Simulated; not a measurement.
# Cr4S8Cd2, r2SCAN: a self-consistent calculation at fixed positions

Program: an electronic-structure code (development build), plane waves with its own PAW datasets. The cell is a slab in vacuum. It was generated, and needn't be a real material.

## Input

Lengths are in Å, energies in eV and positions fractional. Keys for the starting density, mixing and convergence are left out.

```yaml
crystal:
  lattice:
    - [7.235134, 0.0, 0.0]
    - [3.394765, 6.566517, 0.0]
    - [0.0, 0.0, 15.965046]
  atoms:
    - { symbol: Cr, position: [0.916181, 0.95069, 0.345491] }
    - { symbol: Cr, position: [0.753968, 0.745339, 0.15731] }
    - { symbol: Cr, position: [0.954464, 0.381084, 0.356905] }
    - { symbol: Cr, position: [0.411585, 0.915266, 0.349679] }
    - { symbol: S, position: [0.613673, 0.590832, 0.264294] }
    - { symbol: S, position: [0.055719, 0.127547, 0.267795] }
    - { symbol: S, position: [0.63276, 0.069657, 0.267664] }
    - { symbol: S, position: [0.450455, 0.937225, 0.068909] }
    - { symbol: S, position: [0.418468, 0.446439, 0.031556] }
    - { symbol: S, position: [0.886214, 0.933986, 0.048822] }
    - { symbol: S, position: [0.05588, 0.577168, 0.246638] }
    - { symbol: S, position: [0.872598, 0.512007, 0.053308] }
    - { symbol: Cd, position: [0.10981, 0.077628, 0.106896] }
    - { symbol: Cd, position: [0.469692, 0.428381, 0.198264] }
kpoints:
  mp_grid: { grid: [3, 3, 1], shift: [0.5, 0.0, 0.0] }
magnetization:
  spin_polarized: false
scf:
  occupations: { method: fermi_dirac, width: 0.0753 }
  lower_state_search: "off"
hamiltonian:
  pseudopotentials: { kind: paw }
  xc: r2scan
basis:
  ecutwfc: 500
```

## Result

- Free energy: -37300.3532 eV per cell, -2664.3109 eV per atom (its zero depends on the PAW datasets)
- Energy extrapolated to zero smearing: -37300.1162 eV per cell
- Valence electrons: 144
- k-points at the start of the run: 5
- Spin: not polarised

Electrons near each atom are the smooth valence density's integral over a sphere (radii in Å: Cr 1.40, S 1.32, Cd 1.40). The spheres may overlap, only waves up to 11 Å⁻¹ are summed, and the values aren't ionic charges.

| Atom | Electrons |
|---|---|
| Cr 1 | 13.07 |
| Cr 2 | 13.16 |
| Cr 3 | 13.00 |
| Cr 4 | 12.71 |
| S 5 | 5.46 |
| S 6 | 5.41 |
| S 7 | 5.33 |
| S 8 | 5.21 |
| S 9 | 4.87 |
| S 10 | 5.02 |
| S 11 | 5.20 |
| S 12 | 5.03 |
| Cd 13 | 18.81 |
| Cd 14 | 18.83 |

Long-wave Fourier components of the smooth valence density, as its integral over the cell times exp(-iG·r), in electrons:

| h k l | d, Å | Re | Im |
|---|---|---|---|
| 0 0 1 | 15.965 | 25.6 | -106 |
| 0 0 2 | 7.982 | -31.8 | -13.7 |
| 0 1 0 | 6.566 | 11.8 | -0.15 |
| 1 0 0 | 6.427 | 8.98 | 7.32 |
| 1 1 0 | 6.245 | 1.61 | -17.4 |
| 0 1 1 | 6.073 | -1.76 | -5.45 |
| 0 1 -1 | 6.073 | -1.64 | 5.85 |
| 1 0 1 | 5.962 | 3.71 | -6.41 |
| 1 0 -1 | 5.962 | -10.5 | 0.61 |
| 1 1 1 | 5.816 | -7.17 | -1.07 |
| 1 1 -1 | 5.816 | 14.6 | 2.61 |
| 0 0 3 | 5.322 | 15.1 | -15.9 |
| 0 1 2 | 5.071 | 10.1 | 6.67 |
| 0 1 -2 | 5.071 | 9.47 | -6.67 |

This state isn't known to be the ground state.
